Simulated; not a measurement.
# DySc2B2, PBE +U: a self-consistent calculation at fixed positions

Program: an electronic-structure code (development build), plane waves with its own PAW datasets. The cell is a known structure type with other elements put in, then strained and with its atoms displaced. It was generated, and needn't be a real material.

## Input

Lengths are in Å, energies in eV and positions fractional. Keys for the starting density, mixing and convergence are left out.

```yaml
crystal:
  lattice:
    - [-0.091391, 3.783197, 0.043484]
    - [3.872142, -0.091391, -0.054012]
    - [1.962562, 1.787788, -5.109594]
  atoms:
    - { symbol: Dy, position: [0.020751, 0.024019, 0.994228], spin: 5.0 }
    - { symbol: Sc, position: [0.752339, 0.24152, 0.494197], spin: 0.0 }
    - { symbol: Sc, position: [0.267015, 0.754846, 0.46918], spin: 0.0 }
    - { symbol: B, position: [0.335485, 0.373891, 0.234708], spin: 0.0 }
    - { symbol: B, position: [0.592179, 0.631593, 0.733504], spin: 0.0 }
kpoints:
  mp_grid: { grid: [5, 5, 4], shift: [0.0, 0.5, 0.5] }
magnetization:
  spin_polarized: true
scf:
  occupations: { method: fermi_dirac, width: 0.136 }
hamiltonian:
  pseudopotentials: { kind: paw }
  xc: pbe
  hubbard:
    projectors: all-electron-ortho-atomic
    sites: [{ species: Dy, l: f, u_eff: 6.52 }]
basis:
  ecutwfc: 420
```

## Result

- Free energy: -15186.5656 eV per cell, -3037.3131 eV per atom (its zero depends on the PAW datasets)
- Energy extrapolated to zero smearing: -15186.4714 eV per cell
- Valence electrons: 48
- k-points at the start of the run: 50
- Spin: collinear
- Total spin moment of the cell: about 5.0 μB

Electrons near each atom are the smooth valence density's integral over a sphere (radii in Å: Dy 1.40, Sc 1.40, B 1.15). The spheres may overlap, only waves up to 11 Å⁻¹ are summed, and the values aren't ionic charges. The spin moments are the program's own, from other spheres that don't overlap.

| Atom | Electrons | Spin moment, μB |
|---|---|---|
| Dy 1 | 17.79 | 5.03 |
| Sc 2 | 10.22 | -0.01 |
| Sc 3 | 10.24 | -0.01 |
| B 4 | 2.81 | -0.02 |
| B 5 | 2.77 | -0.02 |

Eigenvalues of the Hubbard occupation matrices (spin up; spin down):

- Dy 1 4f: 1.00 1.00 1.00 1.00 1.00 1.00 1.00; 0.00 0.00 0.00 0.01 0.01 1.00 1.00

Long-wave Fourier components of the smooth valence density, as its integral over the cell times exp(-iG·r), in electrons:

| h k l | d, Å | Re | Im |
|---|---|---|---|
| 0 0 1 | 5.102 | -1.08 | -1.44 |
| 0 1 1 | 3.650 | 11.9 | -1.78 |
| 0 1 0 | 3.584 | 12.0 | -2.07 |
| 1 0 0 | 3.570 | 10.8 | -2.42 |
| 1 0 1 | 3.519 | 10.9 | -2.22 |
| 1 -1 0 | 2.769 | 2.32 | 1.71 |
| 1 1 1 | 2.641 | 1.73 | -2.79 |
| 0 1 2 | 2.589 | 11.4 | -0.88 |
| 1 0 -1 | 2.556 | 13.8 | -1.75 |
| 0 0 2 | 2.551 | 19.3 | 2.83 |
| 0 1 -1 | 2.520 | 11.0 | -2.09 |
| 1 0 2 | 2.501 | 13.3 | 0.33 |
| 1 -1 -1 | 2.471 | 20.9 | -2.14 |
| 1 -1 1 | 2.398 | 20.4 | 0.97 |

This state isn't known to be the ground state. An open f shell has many self-consistent states, and a run often ends in a higher one.
